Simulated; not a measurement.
# SbSc4, a composed functional: a self-consistent calculation at fixed positions

Program: an electronic-structure code (development build), plane waves with its own PAW datasets. The system is an isolated atom, molecule or cluster in a periodic box.

## Input

Lengths are in Å, energies in eV and positions fractional. Keys for the starting density, mixing and convergence are left out.

```yaml
crystal:
  lattice:
    - [12.741937, 0.0, 0.0]
    - [0.0, 16.86815, 0.0]
    - [0.0, 0.0, 12.368325]
  atoms:
    - { symbol: Sb, position: [0.572875966, 0.506298021, 0.619797576], spin: 0.2 }
    - { symbol: Sc, position: [0.456893391, 0.575191722, 0.435753495], spin: 0.2 }
    - { symbol: Sc, position: [0.539689833, 0.424379735, 0.410879435], spin: 0.2 }
    - { symbol: Sc, position: [0.631648054, 0.283623129, 0.380202424], spin: 0.2 }
    - { symbol: Sc, position: [0.368351946, 0.716376871, 0.486869504], spin: 0.2 }
kpoints:
  mp_grid: { grid: [1, 1, 1], shift: [0.0, 0.0, 0.0] }
magnetization:
  spin_polarized: true
scf:
  occupations: { method: fermi_dirac }
hamiltonian:
  pseudopotentials: { kind: paw }
  xc: { exchange: { b88: 0.16, pbe: 0.84 }, correlation: pbesol }
basis:
  ecutwfc: 420
```

## Result

- Free energy: -15046.9699 eV per cell, -3009.3940 eV per atom (its zero depends on the PAW datasets)
- Energy extrapolated to zero smearing: -15046.8071 eV per cell
- Valence electrons: 59
- k-points at the start of the run: 1
- Spin: collinear
- Total spin moment of the cell: about 3.7 μB

Electrons near each atom are the smooth valence density's integral over a sphere (radii in Å: Sb 1.40, Sc 1.40). The spheres may overlap, only waves up to 11 Å⁻¹ are summed, and the values aren't ionic charges. The spin moments are the program's own, from other spheres that don't overlap.

| Atom | Electrons | Spin moment, μB |
|---|---|---|
| Sb 1 | 13.00 | -0.05 |
| Sc 2 | 9.51 | 0.40 |
| Sc 3 | 9.52 | 0.43 |
| Sc 4 | 9.41 | 0.88 |
| Sc 5 | 9.40 | 0.87 |

Long-wave Fourier components of the smooth valence density, as its integral over the cell times exp(-iG·r), in electrons:

| h k l | d, Å | Re | Im |
|---|---|---|---|
| 0 1 0 | 16.868 | -38.5 | 0.56 |
| 1 0 0 | 12.742 | -47.7 | 6.34 |
| 0 0 1 | 12.368 | -47.2 | -7.50 |
| 1 1 0 | 10.167 | 50.3 | -6.65 |
| 1 -1 0 | 10.167 | 16.8 | -5.79 |
| 0 1 1 | 9.974 | 23.4 | -3.27 |
| 0 1 -1 | 9.974 | 37.4 | -3.52 |
| 1 0 1 | 8.875 | 38.6 | 3.13 |
| 1 0 -1 | 8.875 | 37.8 | -7.73 |
| 0 2 0 | 8.434 | 7.66 | -1.07 |
| 1 1 1 | 7.854 | -32.6 | -0.82 |
| 1 1 -1 | 7.854 | -48.4 | 13.1 |
| 1 -1 1 | 7.854 | -14.4 | 7.77 |
| 1 -1 -1 | 7.854 | -10.7 | -4.89 |

A later search on this cell and these settings reached a state 2.4 meV per atom lower, so the state above isn't the ground state.
